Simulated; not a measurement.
# SbAgCs2Cl6, a composed functional: a self-consistent calculation at fixed positions

Program: an electronic-structure code (development build), plane waves with its own PAW datasets. The cell is a known structure type with other elements put in, at an estimated volume. It was generated, and needn't be a real material.

## Input

Lengths are in Å, energies in eV and positions fractional. Keys for the starting density, mixing and convergence are left out.

```yaml
crystal:
  lattice:
    - [0.0, 5.426891, 5.426891]
    - [5.426891, 0.0, 5.426891]
    - [5.426891, 5.426891, 0.0]
  atoms:
    - { symbol: Sb, position: [0.0, 0.0, 0.0] }
    - { symbol: Ag, position: [0.5, 0.5, 0.5] }
    - { symbol: Cs, position: [0.25, 0.25, 0.25] }
    - { symbol: Cs, position: [0.75, 0.75, 0.75] }
    - { symbol: Cl, position: [0.25055, 0.74945, 0.25055] }
    - { symbol: Cl, position: [0.25055, 0.74945, 0.74945] }
    - { symbol: Cl, position: [0.74945, 0.25055, 0.74945] }
    - { symbol: Cl, position: [0.74945, 0.25055, 0.25055] }
    - { symbol: Cl, position: [0.25055, 0.25055, 0.74945] }
    - { symbol: Cl, position: [0.74945, 0.74945, 0.25055] }
kpoints:
  mp_grid: { grid: [3, 3, 3], shift: [0.0, 0.0, 0.0] }
magnetization:
  spin_polarized: false
scf:
  occupations: { method: cold, width: 0.0126 }
  lower_state_search: "off"
hamiltonian:
  pseudopotentials: { kind: paw }
  xc: { exchange: r2scan, correlation: pbe }
basis:
  ecutwfc: 500
```

## Result

- Free energy: -31990.0754 eV per cell, -3199.0075 eV per atom (its zero depends on the PAW datasets)
- Energy extrapolated to zero smearing: -31990.0754 eV per cell
- Valence electrons: 94
- k-points at the start of the run: 4
- Spin: not polarised

Electrons near each atom are the smooth valence density's integral over a sphere (radii in Å: Sb 1.40, Ag 1.40, Cs 1.40, Cl 1.28). The spheres may overlap, only waves up to 11 Å⁻¹ are summed, and the values aren't ionic charges.

| Atom | Electrons |
|---|---|
| Sb 1 | 12.64 |
| Ag 2 | 17.87 |
| Cs 3 | 6.68 |
| Cs 4 | 6.68 |
| Cl 5 | 6.23 |
| Cl 6 | 6.23 |
| Cl 7 | 6.23 |
| Cl 8 | 6.23 |
| Cl 9 | 6.23 |
| Cl 10 | 6.23 |

Long-wave Fourier components of the smooth valence density, as its integral over the cell times exp(-iG·r), in electrons:

| h k l | d, Å | Re | Im |
|---|---|---|---|
| 0 0 1 | 6.266 | -4.49 | 0.00 |
| 0 1 0 | 6.266 | -4.49 | 0.00 |
| 1 0 0 | 6.266 | -4.49 | 0.00 |
| 1 1 1 | 6.266 | -4.49 | 0.00 |
| 0 1 1 | 5.427 | 27.8 | 0.00 |
| 1 0 1 | 5.427 | 27.8 | 0.00 |
| 1 1 0 | 5.427 | 27.8 | 0.00 |
| 0 1 -1 | 3.837 | 24.3 | 0.00 |
| 1 0 -1 | 3.837 | 24.3 | 0.00 |
| 1 1 2 | 3.837 | 24.3 | 0.00 |
| 1 2 1 | 3.837 | 24.3 | 0.00 |
| 1 -1 0 | 3.837 | 24.3 | 0.00 |
| 2 1 1 | 3.837 | 24.3 | 0.00 |
| 1 1 -1 | 3.272 | -4.09 | 0.00 |

This state isn't known to be the ground state.
